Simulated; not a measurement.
# Cd3Ni3La3, a composed functional: a self-consistent calculation at fixed positions

Program: an electronic-structure code (development build), plane waves with its own PAW datasets. The cell is a known structure type with other elements put in, then strained and with its atoms displaced. It was generated, and needn't be a real material.

## Input

Lengths are in Å, energies in eV and positions fractional. Keys for the starting density, mixing and convergence are left out.

```yaml
crystal:
  lattice:
    - [3.818953, 6.607083, -0.073893]
    - [-3.755243, 6.5703, -0.125513]
    - [0.027307, -0.060902, 4.03577]
  atoms:
    - { symbol: Cd, position: [0.7641, 0.261478, 0.485355] }
    - { symbol: Cd, position: [0.306145, 0.945411, 0.480093] }
    - { symbol: Cd, position: [0.034672, 0.716743, 0.532498] }
    - { symbol: Ni, position: [0.994048, 0.012311, 0.950167] }
    - { symbol: La, position: [0.405034, 0.586182, 0.014037] }
    - { symbol: La, position: [0.612851, 0.980183, 0.943827] }
    - { symbol: La, position: [0.007691, 0.351609, 0.072197] }
    - { symbol: Ni, position: [0.678086, 0.663683, 0.489301] }
    - { symbol: Ni, position: [0.335587, 0.300714, 0.472684] }
kpoints:
  mp_grid: { grid: [3, 3, 5], shift: [0.0, 0.5, 0.5] }
magnetization:
  spin_polarized: false
scf:
  occupations: { method: fermi_dirac }
  lower_state_search: "off"
hamiltonian:
  pseudopotentials: { kind: paw }
  xc:
    exchange: { pbe: { weight: 1.0, kappa: 0.625, mu: 0.1595 } }
    correlation: lyp
basis:
  ecutwfc: 420
```

## Result

- Free energy: -60583.9185 eV per cell, -6731.5465 eV per atom (its zero depends on the PAW datasets)
- Energy extrapolated to zero smearing: -60583.8184 eV per cell
- Valence electrons: 147
- k-points at the start of the run: 23
- Spin: not polarised

Electrons near each atom are the smooth valence density's integral over a sphere (radii in Å: Cd 1.40, Ni 1.38, La 1.40). The spheres may overlap, only waves up to 11 Å⁻¹ are summed, and the values aren't ionic charges.

| Atom | Electrons |
|---|---|
| Cd 1 | 18.94 |
| Cd 2 | 18.96 |
| Cd 3 | 18.85 |
| Ni 4 | 17.56 |
| La 5 | 8.27 |
| La 6 | 8.27 |
| La 7 | 8.32 |
| Ni 8 | 17.58 |
| Ni 9 | 17.48 |

Long-wave Fourier components of the smooth valence density, as its integral over the cell times exp(-iG·r), in electrons:

| h k l | d, Å | Re | Im |
|---|---|---|---|
| 1 0 0 | 6.594 | 8.90 | -1.21 |
| 1 1 0 | 6.586 | 10.5 | -6.46 |
| 0 1 0 | 6.537 | 10.9 | 1.48 |
| 0 0 1 | 4.034 | -45.8 | -0.28 |
| 2 1 0 | 3.815 | 31.0 | 23.2 |
| 1 -1 0 | 3.787 | 8.41 | -14.6 |
| 1 2 0 | 3.782 | 18.9 | -18.6 |
| 1 1 -1 | 3.487 | 21.4 | -2.19 |
| 0 1 -1 | 3.475 | 20.5 | -11.7 |
| 1 0 -1 | 3.446 | 16.7 | -4.45 |
| 1 0 1 | 3.436 | 11.5 | 8.53 |
| 1 1 1 | 3.395 | 8.62 | 7.53 |
| 0 1 1 | 3.392 | 7.33 | 2.06 |
| 2 0 0 | 3.297 | -6.32 | 7.46 |

This state isn't known to be the ground state.
